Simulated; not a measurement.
# Na2Be2Pb2, HSE06: a self-consistent calculation at fixed positions

Program: an electronic-structure code (development build), plane waves with its own PAW datasets. The cell is a known structure type with other elements put in, at an estimated volume. It was generated, and needn't be a real material.

## Input

Lengths are in Å, energies in eV and positions fractional. Keys for the starting density, mixing and convergence are left out.

```yaml
crystal:
  lattice:
    - [4.098343, 0.0, 0.0]
    - [-2.049172, 3.549273, 0.0]
    - [0.0, 0.0, 9.599994]
  atoms:
    - { symbol: Na, position: [0.0, 0.0, 0.0] }
    - { symbol: Na, position: [0.0, 0.0, 0.5] }
    - { symbol: Be, position: [0.3333, 0.6667, 0.75] }
    - { symbol: Be, position: [0.6666, 0.3333, 0.25] }
    - { symbol: Pb, position: [0.3333, 0.6667, 0.25] }
    - { symbol: Pb, position: [0.6666, 0.3333, 0.75] }
kpoints:
  mp_grid: { grid: [4, 4, 1], shift: [0, 0, 0] }
magnetization:
  spin_polarized: false
scf:
  occupations: { method: fermi_dirac }
hamiltonian:
  pseudopotentials: { kind: paw }
  xc: hse06
basis:
  ecutwfc: 420
```

## Result

The hybrid ran on the mesh above. Its free energy and density were then corrected to a 5×5×2 mesh, by adding the change that a PBE run showed between the two meshes.

- Free energy: -26977.1153 eV per cell, -4496.1859 eV per atom (its zero depends on the PAW datasets)
- Valence electrons: 50
- k-points at the start of the run: 7
- Spin: not polarised

Electrons near each atom are the smooth valence density's integral over a sphere (radii in Å: Na 1.40, Be 1.31, Pb 1.40). The spheres may overlap, only waves up to 11 Å⁻¹ are summed, and the values aren't ionic charges.

| Atom | Electrons |
|---|---|
| Na 1 | 8.23 |
| Na 2 | 8.23 |
| Be 3 | 1.93 |
| Be 4 | 1.93 |
| Pb 5 | 12.28 |
| Pb 6 | 12.28 |

Long-wave Fourier components of the smooth valence density, as its integral over the cell times exp(-iG·r), in electrons:

| h k l | d, Å | Re | Im |
|---|---|---|---|
| 0 0 2 | 4.800 | -8.62 | 0.00 |
| 0 1 0 | 3.549 | 4.60 | 0.00 |
| 1 0 0 | 3.549 | 4.60 | 0.00 |
| 1 -1 0 | 3.549 | 4.60 | 0.00 |
| 0 1 1 | 3.329 | 13.1 | 0.00 |
| 0 1 -1 | 3.329 | -13.1 | 0.00 |
| 1 0 1 | 3.329 | -13.1 | 0.00 |
| 1 0 -1 | 3.329 | 13.1 | 0.00 |
| 1 -1 1 | 3.329 | 13.1 | 0.00 |
| 1 -1 -1 | 3.329 | -13.1 | 0.00 |
| 0 1 2 | 2.854 | 20.5 | 0.00 |
| 0 1 -2 | 2.854 | 20.5 | 0.00 |
| 1 0 2 | 2.854 | 20.5 | 0.00 |
| 1 0 -2 | 2.854 | 20.5 | 0.00 |

This state isn't known to be the ground state.
